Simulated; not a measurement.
# NaCd4As3, r2SCAN: a self-consistent calculation at fixed positions

Program: an electronic-structure code (development build), plane waves with its own PAW datasets. The cell is strained, with displaced atoms. It was generated, and needn't be a real material.

## Input

Lengths are in Å, energies in eV and positions fractional. Keys for the starting density, mixing and convergence are left out.

```yaml
crystal:
  lattice:
    - [2.254489, 3.881125, -0.014256]
    - [-2.221734, 3.862213, -0.036642]
    - [0.0455, -2.655175, 11.383553]
  atoms:
    - { symbol: Na, position: [0.497442, 0.535579, 0.494206] }
    - { symbol: Cd, position: [0.098038, 0.135156, 0.293954] }
    - { symbol: Cd, position: [0.912158, 0.887884, 0.721552] }
    - { symbol: Cd, position: [0.351311, 0.270256, 0.900647] }
    - { symbol: Cd, position: [0.711149, 0.661915, 0.098195] }
    - { symbol: As, position: [0.214908, 0.23913, 0.657258] }
    - { symbol: As, position: [0.755555, 0.80992, 0.346022] }
    - { symbol: As, position: [0.011603, 0.991542, 0.99032] }
kpoints:
  mp_grid: { grid: [5, 5, 2], shift: [0.0, 0.0, 0.0] }
magnetization:
  spin_polarized: false
scf:
  occupations: { method: gaussian, width: 0.0185 }
  lower_state_search: "off"
hamiltonian:
  pseudopotentials: { kind: paw }
  xc: r2scan
basis:
  ecutwfc: 500
```

## Result

- Free energy: -49157.1846 eV per cell, -6144.6481 eV per atom (its zero depends on the PAW datasets)
- Energy extrapolated to zero smearing: -49157.1846 eV per cell
- Valence electrons: 134
- k-points at the start of the run: 26
- Spin: not polarised

Electrons near each atom are the smooth valence density's integral over a sphere (radii in Å: Na 1.40, Cd 1.40, As 1.40). The spheres may overlap, only waves up to 11 Å⁻¹ are summed, and the values aren't ionic charges.

| Atom | Electrons |
|---|---|
| Na 1 | 8.23 |
| Cd 2 | 18.75 |
| Cd 3 | 18.75 |
| Cd 4 | 18.69 |
| Cd 5 | 18.63 |
| As 6 | 14.10 |
| As 7 | 14.13 |
| As 8 | 14.11 |

Long-wave Fourier components of the smooth valence density, as its integral over the cell times exp(-iG·r), in electrons:

| h k l | d, Å | Re | Im |
|---|---|---|---|
| 0 0 1 | 11.365 | 12.3 | 1.29 |
| 0 0 2 | 5.683 | -8.98 | 5.54 |
| 1 0 0 | 3.865 | 20.2 | 1.07 |
| 1 1 -1 | 3.852 | 32.9 | -1.09 |
| 0 1 0 | 3.830 | 21.5 | -2.34 |
| 1 0 -1 | 3.790 | -17.4 | 1.66 |
| 0 0 3 | 3.788 | 37.2 | -2.31 |
| 0 1 -1 | 3.778 | -11.4 | -4.47 |
| 1 1 0 | 3.764 | -18.4 | -1.42 |
| 1 1 -2 | 3.542 | 27.4 | -3.89 |
| 1 0 1 | 3.541 | 18.7 | 2.34 |
| 0 1 1 | 3.497 | 16.2 | 2.20 |
| 0 1 -2 | 3.382 | -33.8 | -7.70 |
| 1 0 -2 | 3.376 | -34.1 | 4.36 |

This state isn't known to be the ground state.
